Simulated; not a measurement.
# YNaS2, r2SCAN: a self-consistent calculation at fixed positions

Program: an electronic-structure code (development build), plane waves with its own PAW datasets. The cell matches entry 2019542 of the Crystallography Open Database, at 1.030 times its volume per atom.

## Input

Lengths are in Å, energies in eV and positions fractional. Keys for the starting density, mixing and convergence are left out.

```yaml
crystal:
  lattice:
    - [3.999977, 0.0, 0.0]
    - [-1.999989, 3.464085, 0.0]
    - [-1.999989, 1.154695, 6.688509]
  atoms:
    - { symbol: "Y", position: [0.5, 0.5, 0.5] }
    - { symbol: Na, position: [0.0, 0.0, 0.0] }
    - { symbol: S, position: [0.2426, 0.7574, 0.7278] }
    - { symbol: S, position: [0.7574, 0.2426, 0.2722] }
kpoints:
  mp_grid: { grid: [5, 5, 3], shift: [0.0, 0.0, 0.0] }
magnetization:
  spin_polarized: false
scf:
  occupations: { method: fermi_dirac }
  lower_state_search: "off"
hamiltonian:
  pseudopotentials: { kind: paw }
  xc: r2scan
basis:
  ecutwfc: 500
```

## Result

- Free energy: -7168.5648 eV per cell, -1792.1412 eV per atom (its zero depends on the PAW datasets)
- Energy extrapolated to zero smearing: -7168.5648 eV per cell
- Valence electrons: 32
- k-points at the start of the run: 24
- Spin: not polarised

Electrons near each atom are the smooth valence density's integral over a sphere (radii in Å: Y 1.40, Na 1.40, S 1.32). The spheres may overlap, only waves up to 11 Å⁻¹ are summed, and the values aren't ionic charges.

| Atom | Electrons |
|---|---|
| Y 1 | 8.77 |
| Na 2 | 8.23 |
| S 3 | 5.42 |
| S 4 | 5.42 |

Long-wave Fourier components of the smooth valence density, as its integral over the cell times exp(-iG·r), in electrons:

| h k l | d, Å | Re | Im |
|---|---|---|---|
| 0 0 1 | 6.689 | -2.26 | 0.00 |
| 0 1 0 | 3.414 | 1.38 | 0.00 |
| 1 0 0 | 3.414 | 1.38 | 0.00 |
| 1 -1 -1 | 3.414 | 1.38 | 0.00 |
| 0 0 2 | 3.344 | 6.64 | 0.00 |
| 0 1 1 | 3.274 | 6.38 | 0.00 |
| 1 0 -1 | 3.274 | 6.38 | 0.00 |
| 1 -1 0 | 3.274 | 6.38 | 0.00 |
| 0 1 -1 | 2.850 | 16.2 | 0.00 |
| 1 0 1 | 2.850 | 16.2 | 0.00 |
| 1 -1 -2 | 2.850 | 16.2 | 0.00 |
| 0 1 2 | 2.622 | 2.85 | 0.00 |
| 1 0 -2 | 2.622 | 2.85 | 0.00 |
| 1 -1 1 | 2.622 | 2.85 | 0.00 |

This state isn't known to be the ground state.
